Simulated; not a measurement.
# Te2Th2O2, PBE: a self-consistent calculation at fixed positions

Program: an electronic-structure code (development build), plane waves with its own PAW datasets. The cell matches entry 1539644 of the Crystallography Open Database, at 1.040 times its volume per atom.

## Input

Lengths are in Å, energies in eV and positions fractional. Keys for the starting density, mixing and convergence are left out.

```yaml
crystal:
  lattice:
    - [4.18297, 0.0, 0.0]
    - [0.0, 4.18297, 0.0]
    - [0.0, 0.0, 7.658645]
  atoms:
    - { symbol: Te, position: [0.25, 0.25, 0.6348] }
    - { symbol: Te, position: [0.75, 0.75, 0.3652] }
    - { symbol: Th, position: [0.25, 0.25, 0.17081] }
    - { symbol: Th, position: [0.75, 0.75, 0.82919] }
    - { symbol: O, position: [0.75, 0.25, 0.0] }
    - { symbol: O, position: [0.25, 0.75, 0.0] }
kpoints:
  mp_grid: { grid: [4, 4, 3], shift: [0.0, 0.0, 0.0] }
magnetization:
  spin_polarized: false
scf:
  occupations: { method: fermi_dirac }
  lower_state_search: "off"
hamiltonian:
  pseudopotentials: { kind: paw }
  xc: pbe
basis:
  ecutwfc: 420
```

## Result

- Free energy: -41572.7921 eV per cell, -6928.7987 eV per atom (its zero depends on the PAW datasets)
- Energy extrapolated to zero smearing: -41572.7878 eV per cell
- Valence electrons: 68
- k-points at the start of the run: 12
- Spin: not polarised

Electrons near each atom are the smooth valence density's integral over a sphere (radii in Å: Te 1.40, Th 1.40, O 0.95). The spheres may overlap, only waves up to 11 Å⁻¹ are summed, and the values aren't ionic charges.

| Atom | Electrons |
|---|---|
| Te 1 | 14.22 |
| Te 2 | 14.22 |
| Th 3 | 8.48 |
| Th 4 | 8.48 |
| O 5 | 5.69 |
| O 6 | 5.69 |

Long-wave Fourier components of the smooth valence density, as its integral over the cell times exp(-iG·r), in electrons:

| h k l | d, Å | Re | Im |
|---|---|---|---|
| 0 0 1 | 7.659 | 1.51 | 0.00 |
| 0 0 2 | 3.829 | 1.01 | 0.00 |
| 0 1 1 | 3.671 | 7.12 | 0.00 |
| 0 1 -1 | 3.671 | -7.12 | 0.00 |
| 1 0 1 | 3.671 | 7.12 | 0.00 |
| 1 0 -1 | 3.671 | -7.12 | 0.00 |
| 1 1 0 | 2.958 | -17.0 | 0.00 |
| 1 -1 0 | 2.958 | 17.0 | 0.00 |
| 0 1 2 | 2.825 | -23.4 | 0.00 |
| 0 1 -2 | 2.825 | 23.4 | 0.00 |
| 1 0 2 | 2.825 | -23.4 | 0.00 |
| 1 0 -2 | 2.825 | 23.4 | 0.00 |
| 1 1 1 | 2.759 | 17.0 | 0.00 |
| 1 1 -1 | 2.759 | 17.0 | 0.00 |

This state isn't known to be the ground state.
